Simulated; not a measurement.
# Cr2O4H2, r2SCAN with spin-orbit coupling: a self-consistent calculation at fixed positions

Program: an electronic-structure code (development build), plane waves with its own PAW datasets. The cell is strained, with displaced atoms. It was generated, and needn't be a real material.

## Input

Lengths are in Å, energies in eV and positions fractional. Keys for the starting density, mixing and convergence are left out.

```yaml
crystal:
  lattice:
    - [4.944162, 0.071104, -0.007915]
    - [0.062856, 4.436471, -0.034112]
    - [-0.004876, -0.023771, 3.039875]
  atoms:
    - { symbol: Cr, position: [0.994015, 0.253271, 0.987026] }
    - { symbol: Cr, position: [0.504423, 0.735599, 0.49995] }
    - { symbol: O, position: [0.371339, 0.485943, 0.015953] }
    - { symbol: O, position: [0.873254, 0.520284, 0.500172] }
    - { symbol: O, position: [0.668416, 0.01396, 0.000438] }
    - { symbol: O, position: [0.166511, 0.980521, 0.509191] }
    - { symbol: H, position: [0.529324, 0.205597, 0.000117] }
    - { symbol: H, position: [0.03297, 0.782499, 0.502967] }
kpoints:
  mp_grid: { grid: [4, 4, 6], shift: [0.5, 0.0, 0.0] }
magnetization:
  noncollinear: true
  spin_orbit: true
scf:
  occupations: { method: fermi_dirac }
hamiltonian:
  pseudopotentials: { kind: paw_fr }
  xc: r2scan
basis:
  ecutwfc: 500
```

## Result

- Free energy: -9069.2950 eV per cell, -1133.6619 eV per atom (its zero depends on the PAW datasets)
- Energy extrapolated to zero smearing: -9069.1290 eV per cell
- Valence electrons: 54
- k-points at the start of the run: 48
- Spin: spinor wavefunctions, with every site's spin moment under 0.01 μB

Electrons near each atom are the smooth valence density's integral over a sphere (radii in Å: Cr 1.40, O 0.95, H 0.66). The spheres may overlap, only waves up to 11 Å⁻¹ are summed, and the values aren't ionic charges.

| Atom | Electrons |
|---|---|
| Cr 1 | 13.67 |
| Cr 2 | 13.73 |
| O 3 | 5.71 |
| O 4 | 5.73 |
| O 5 | 5.84 |
| O 6 | 5.82 |
| H 7 | 0.87 |
| H 8 | 0.81 |

Long-wave Fourier components of the smooth valence density, as the integral over the cell of the density times exp(-iG·r), in electrons:

| h k l | d, Å | Re | Im |
|---|---|---|---|
| 1 0 0 | 4.943 | 0.09 | 0.72 |
| 0 1 0 | 4.435 | -0.96 | 0.35 |
| 1 1 0 | 3.349 | 1.14 | -17.3 |
| 1 -1 0 | 3.255 | 0.20 | 17.2 |
| 0 0 1 | 3.040 | -0.04 | 0.57 |
| 1 0 -1 | 2.592 | 6.41 | 0.35 |
| 1 0 1 | 2.586 | 6.19 | 2.56 |
| 0 1 -1 | 2.525 | 0.03 | -19.4 |
| 0 1 1 | 2.489 | 1.22 | -18.0 |
| 2 0 0 | 2.471 | 12.6 | 0.90 |
| 1 1 -1 | 2.266 | -0.21 | 11.1 |
| 1 1 1 | 2.236 | 1.89 | 10.7 |
| 1 -1 1 | 2.232 | -0.28 | 10.9 |
| 0 2 0 | 2.217 | -1.67 | -1.12 |

A later search on this cell and these settings reached a state 592 meV per atom lower, so the state above isn't the ground state.
